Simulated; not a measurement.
# V3GdB2, PBE: a self-consistent calculation at fixed positions

Program: an electronic-structure code (development build), plane waves with its own PAW datasets. The cell is a known structure type with other elements put in, at an estimated volume. It was generated, and needn't be a real material.

## Input

Lengths are in Å, energies in eV and positions fractional. Keys for the starting density, mixing and convergence are left out.

```yaml
crystal:
  lattice:
    - [2.79229364, 4.83638935, 0.0]
    - [-2.79229364, 4.83638935, 0.0]
    - [0.0, 0.0, 3.08016418]
  atoms:
    - { symbol: V, position: [0.5, 0.5, 0.5] }
    - { symbol: V, position: [0.5, 0.0, 0.5] }
    - { symbol: V, position: [0.0, 0.5, 0.5] }
    - { symbol: Gd, position: [0.0, 0.0, 0.0] }
    - { symbol: B, position: [0.3333, 0.3334, 0.0] }
    - { symbol: B, position: [0.6666, 0.6667, 0.0] }
kpoints:
  mp_grid: { grid: [4, 4, 6], shift: [0.0, 0.0, 0.5] }
magnetization:
  spin_polarized: false
scf:
  occupations: { method: methfessel_paxton, width: 0.0198 }
hamiltonian:
  pseudopotentials: { kind: paw }
  xc: pbe
basis:
  ecutwfc: 420
```

## Result

- Free energy: -18375.2896 eV per cell, -3062.5483 eV per atom (its zero depends on the PAW datasets)
- Energy extrapolated to zero smearing: -18375.2896 eV per cell
- Valence electrons: 63
- k-points at the start of the run: 21
- Spin: not polarised

Electrons near each atom are the smooth valence density's integral over a sphere (radii in Å: V 1.40, Gd 1.40, B 1.15). The spheres may overlap, only waves up to 11 Å⁻¹ are summed, and the values aren't ionic charges.

| Atom | Electrons |
|---|---|
| V 1 | 12.42 |
| V 2 | 12.42 |
| V 3 | 12.42 |
| Gd 4 | 15.97 |
| B 5 | 2.96 |
| B 6 | 2.96 |

Long-wave Fourier components of the smooth valence density, as its integral over the cell times exp(-iG·r), in electrons:

| h k l | d, Å | Re | Im |
|---|---|---|---|
| 0 1 0 | 4.836 | 1.19 | 0.00 |
| 1 0 0 | 4.836 | 1.19 | 0.00 |
| 1 1 0 | 4.836 | 1.19 | 0.00 |
| 0 0 1 | 3.080 | -11.8 | 0.00 |
| 1 -1 0 | 2.792 | 4.60 | 0.00 |
| 1 2 0 | 2.792 | 4.60 | 0.00 |
| 2 1 0 | 2.792 | 4.60 | 0.00 |
| 0 1 1 | 2.598 | 15.5 | 0.00 |
| 0 1 -1 | 2.598 | 15.5 | 0.00 |
| 1 0 1 | 2.598 | 15.5 | 0.00 |
| 1 0 -1 | 2.598 | 15.5 | 0.00 |
| 1 1 1 | 2.598 | 15.5 | 0.00 |
| 1 1 -1 | 2.598 | 15.5 | 0.00 |
| 0 2 0 | 2.418 | 28.2 | 0.00 |

This state isn't known to be the ground state.
